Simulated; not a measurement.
# F12Ta2Ag, r2SCAN: a self-consistent calculation at fixed positions

Program: an electronic-structure code (development build), plane waves with its own PAW datasets. The cell is disordered. It was generated, and needn't be a real material.

## Input

Lengths are in Å, energies in eV and positions fractional. Keys for the starting density, mixing and convergence are left out.

```yaml
crystal:
  lattice:
    - [6.173595, -0.391214, 0.923164]
    - [-1.958149, 6.410325, 0.772438]
    - [0.920256, -0.501153, 5.966361]
  atoms:
    - { symbol: F, position: [0.315049, 0.977088, 0.585732] }
    - { symbol: F, position: [0.557925, 0.840674, 0.454724] }
    - { symbol: F, position: [0.894942, 0.042435, 0.356608] }
    - { symbol: F, position: [0.292007, 0.640047, 0.204621] }
    - { symbol: F, position: [0.78922, 0.112768, 0.678084] }
    - { symbol: F, position: [0.648233, 0.182208, 0.449052] }
    - { symbol: F, position: [0.151279, 0.319548, 0.221134] }
    - { symbol: F, position: [0.45681, 0.90612, 0.846781] }
    - { symbol: F, position: [0.69441, 0.509977, 0.670831] }
    - { symbol: F, position: [0.607495, 0.513394, 0.38419] }
    - { symbol: Ta, position: [0.817232, 0.812801, 0.982319] }
    - { symbol: Ta, position: [0.202086, 0.49007, 0.772801] }
    - { symbol: F, position: [0.158859, 0.154838, 0.487038] }
    - { symbol: F, position: [0.91825, 0.466507, 0.356203] }
    - { symbol: Ag, position: [0.566701, 0.254664, 0.056383] }
kpoints:
  mp_grid: { grid: [3, 3, 3], shift: [0.0, 0.5, 0.5] }
magnetization:
  spin_polarized: false
scf:
  occupations: { method: cold, width: 0.0656 }
  lower_state_search: "off"
hamiltonian:
  pseudopotentials: { kind: paw }
  xc: r2scan
basis:
  ecutwfc: 500
```

## Result

- Free energy: -37168.1152 eV per cell, -2477.8743 eV per atom (its zero depends on the PAW datasets)
- Energy extrapolated to zero smearing: -37168.1160 eV per cell
- Valence electrons: 129
- k-points at the start of the run: 14
- Spin: not polarised

Electrons near each atom are the smooth valence density's integral over a sphere (radii in Å: F 0.96, Ta 1.40, Ag 1.40). The spheres may overlap, only waves up to 11 Å⁻¹ are summed, and the values aren't ionic charges.

| Atom | Electrons |
|---|---|
| F 1 | 6.45 |
| F 2 | 6.49 |
| F 3 | 6.48 |
| F 4 | 6.52 |
| F 5 | 6.52 |
| F 6 | 6.46 |
| F 7 | 6.50 |
| F 8 | 6.55 |
| F 9 | 6.54 |
| F 10 | 6.54 |
| Ta 11 | 10.14 |
| Ta 12 | 10.11 |
| F 13 | 6.49 |
| F 14 | 6.45 |
| Ag 15 | 17.63 |

Long-wave Fourier components of the smooth valence density, as its integral over the cell times exp(-iG·r), in electrons:

| h k l | d, Å | Re | Im |
|---|---|---|---|
| 0 1 0 | 6.340 | -0.14 | -16.6 |
| 0 0 1 | 5.750 | -9.97 | -6.27 |
| 1 0 0 | 5.606 | -16.5 | 12.8 |
| 1 -1 0 | 5.167 | -7.53 | 5.49 |
| 1 0 1 | 4.848 | -4.85 | -3.23 |
| 0 1 1 | 4.485 | -15.3 | 10.3 |
| 1 -1 1 | 4.319 | -0.49 | -13.1 |
| 0 1 -1 | 4.064 | 3.16 | -3.63 |
| 1 1 0 | 3.629 | 0.24 | 4.65 |
| 1 1 1 | 3.509 | 0.17 | 23.8 |
| 1 0 -1 | 3.501 | -7.64 | 2.22 |
| 1 -1 -1 | 3.496 | -1.38 | -1.82 |
| 1 -2 0 | 3.282 | 10.1 | 1.40 |
| 0 2 0 | 3.170 | 5.16 | -0.23 |

This state isn't known to be the ground state.
